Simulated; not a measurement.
# Sr2GaTaO6, a composed functional: a self-consistent calculation at fixed positions

Program: an electronic-structure code (development build), plane waves with its own PAW datasets. The cell matches entry 2100516 of the Crystallography Open Database, at 1.020 times its volume per atom.

## Input

Lengths are in Å, energies in eV and positions fractional. Keys for the starting density, mixing and convergence are left out.

```yaml
crystal:
  lattice:
    - [0.0, 5.612151, 0.0]
    - [5.612151, 0.0, 0.0]
    - [2.806075, 2.806075, -3.97347]
  atoms:
    - { symbol: Sr, position: [0.75, 0.25, 0.5] }
    - { symbol: Sr, position: [0.25, 0.75, 0.5] }
    - { symbol: Ga, position: [0.0, 0.0, 0.0] }
    - { symbol: Ta, position: [0.5, 0.5, 0.0] }
    - { symbol: O, position: [0.2499, 0.2499, 0.5002] }
    - { symbol: O, position: [0.7501, 0.7501, 0.4998] }
    - { symbol: O, position: [0.2327, 0.2671, 0.0] }
    - { symbol: O, position: [0.2671, 0.7673, 0.0] }
    - { symbol: O, position: [0.7673, 0.7329, 0.0] }
    - { symbol: O, position: [0.7329, 0.2327, 0.0] }
kpoints:
  mp_grid: { grid: [2, 2, 3], shift: [0, 0, 0] }
magnetization:
  spin_polarized: false
scf:
  occupations: { method: fermi_dirac }
hamiltonian:
  pseudopotentials: { kind: paw }
  xc:
    exchange: hjs_pbesol
    correlation: pbesol
    exx: { coeff: 0.269, omega: 0.181 }
basis:
  ecutwfc: 420
```

## Result

The hybrid ran on the mesh above. Its free energy and density were then corrected to a 4×4×5 mesh, by adding the change that a PBEsol run showed between the two meshes.

- Free energy: -24009.7800 eV per cell, -2400.9780 eV per atom (its zero depends on the PAW datasets)
- Valence electrons: 82
- k-points at the start of the run: 8
- Spin: not polarised

Electrons near each atom are the smooth valence density's integral over a sphere (radii in Å: Sr 1.40, Ga 1.40, Ta 1.40, O 0.95). The spheres may overlap, only waves up to 11 Å⁻¹ are summed, and the values aren't ionic charges.

| Atom | Electrons |
|---|---|
| Sr 1 | 8.01 |
| Sr 2 | 8.01 |
| Ga 3 | 12.80 |
| Ta 4 | 11.86 |
| O 5 | 5.78 |
| O 6 | 5.78 |
| O 7 | 5.78 |
| O 8 | 5.78 |
| O 9 | 5.78 |
| O 10 | 5.78 |

Long-wave Fourier components of the smooth valence density, as the integral over the cell of the density times exp(-iG·r), in electrons:

| h k l | d, Å | Re | Im |
|---|---|---|---|
| 0 1 0 | 4.584 | 1.57 | 0.00 |
| 0 1 1 | 4.584 | 1.57 | 0.00 |
| 1 0 0 | 4.584 | 1.57 | 0.00 |
| 1 0 1 | 4.584 | 1.57 | 0.00 |
| 0 0 1 | 3.974 | 16.6 | 0.00 |
| 1 1 1 | 3.968 | 16.4 | 0.00 |
| 1 -1 0 | 3.968 | 16.4 | 0.00 |
| 1 1 2 | 2.808 | 14.1 | 0.00 |
| 1 1 0 | 2.808 | 14.1 | 0.00 |
| 1 -1 1 | 2.808 | 14.1 | 0.00 |
| 1 -1 -1 | 2.808 | 14.1 | 0.00 |
| 0 2 1 | 2.806 | 14.7 | 0.00 |
| 2 0 1 | 2.806 | 14.7 | 0.00 |
| 0 1 2 | 2.396 | 3.19 | 0.00 |

This state isn't known to be the ground state.
